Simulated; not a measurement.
# ClH4F2, r2SCAN: a self-consistent calculation at fixed positions

Program: an electronic-structure code (development build), plane waves with its own PAW datasets. The system is an isolated atom, molecule or cluster in a periodic box.

## Input

Lengths are in Å, energies in eV and positions fractional. Keys for the starting density, mixing and convergence are left out.

```yaml
crystal:
  lattice:
    - [12.867368, 0.0, 0.0]
    - [0.0, 12.554613, 0.0]
    - [0.0, 0.0, 12.833083]
  atoms:
    - { symbol: Cl, position: [0.500783165, 0.501049068, 0.500652707] }
    - { symbol: H, position: [0.508413728, 0.583691683, 0.452610712] }
    - { symbol: H, position: [0.406189488, 0.499230018, 0.483761528] }
    - { symbol: H, position: [0.491410888, 0.416308317, 0.551084146] }
    - { symbol: H, position: [0.593810512, 0.499775187, 0.515531427] }
    - { symbol: F, position: [0.48471326, 0.562251302, 0.592725312] }
    - { symbol: F, position: [0.517212202, 0.438908904, 0.407274688] }
kpoints:
  mp_grid: { grid: [1, 1, 1], shift: [0.0, 0.0, 0.0] }
magnetization:
  spin_polarized: false
scf:
  occupations: { method: fermi_dirac }
  lower_state_search: "off"
hamiltonian:
  pseudopotentials: { kind: paw }
  xc: r2scan
total_charge: -1
basis:
  ecutwfc: 500
```

## Result

- Free energy: -2753.3811 eV per cell, -393.3402 eV per atom (its zero depends on the PAW datasets)
- Energy extrapolated to zero smearing: -2753.3653 eV per cell
- Valence electrons: 26
- k-points at the start of the run: 1
- Spin: not polarised

Electrons near each atom are the smooth valence density's integral over a sphere (radii in Å: Cl 1.28, H 0.66, F 0.96). The spheres may overlap, only waves up to 11 Å⁻¹ are summed, and the values aren't ionic charges.

| Atom | Electrons |
|---|---|
| Cl 1 | 10.57 |
| H 2 | 1.00 |
| H 3 | 0.97 |
| H 4 | 0.95 |
| H 5 | 1.00 |
| F 6 | 7.07 |
| F 7 | 7.04 |

Long-wave Fourier components of the smooth valence density, as its integral over the cell times exp(-iG·r), in electrons:

| h k l | d, Å | Re | Im |
|---|---|---|---|
| 1 0 0 | 12.867 | -24.2 | 0.11 |
| 0 0 1 | 12.833 | -22.4 | 0.05 |
| 0 1 0 | 12.555 | -23.3 | 0.07 |
| 1 0 1 | 9.086 | 21.7 | -0.14 |
| 1 0 -1 | 9.086 | 20.5 | -0.04 |
| 1 1 0 | 8.986 | 22.5 | -0.17 |
| 1 -1 0 | 8.986 | 21.6 | -0.03 |
| 0 1 1 | 8.974 | 18.0 | -0.10 |
| 0 1 -1 | 8.974 | 22.8 | -0.04 |
| 1 1 1 | 7.361 | -17.9 | 0.17 |
| 1 1 -1 | 7.361 | -21.5 | 0.14 |
| 1 -1 1 | 7.361 | -22.0 | 0.07 |
| 1 -1 -1 | 7.361 | -16.0 | -0.03 |
| 2 0 0 | 6.434 | 21.0 | -0.20 |

This state isn't known to be the ground state.
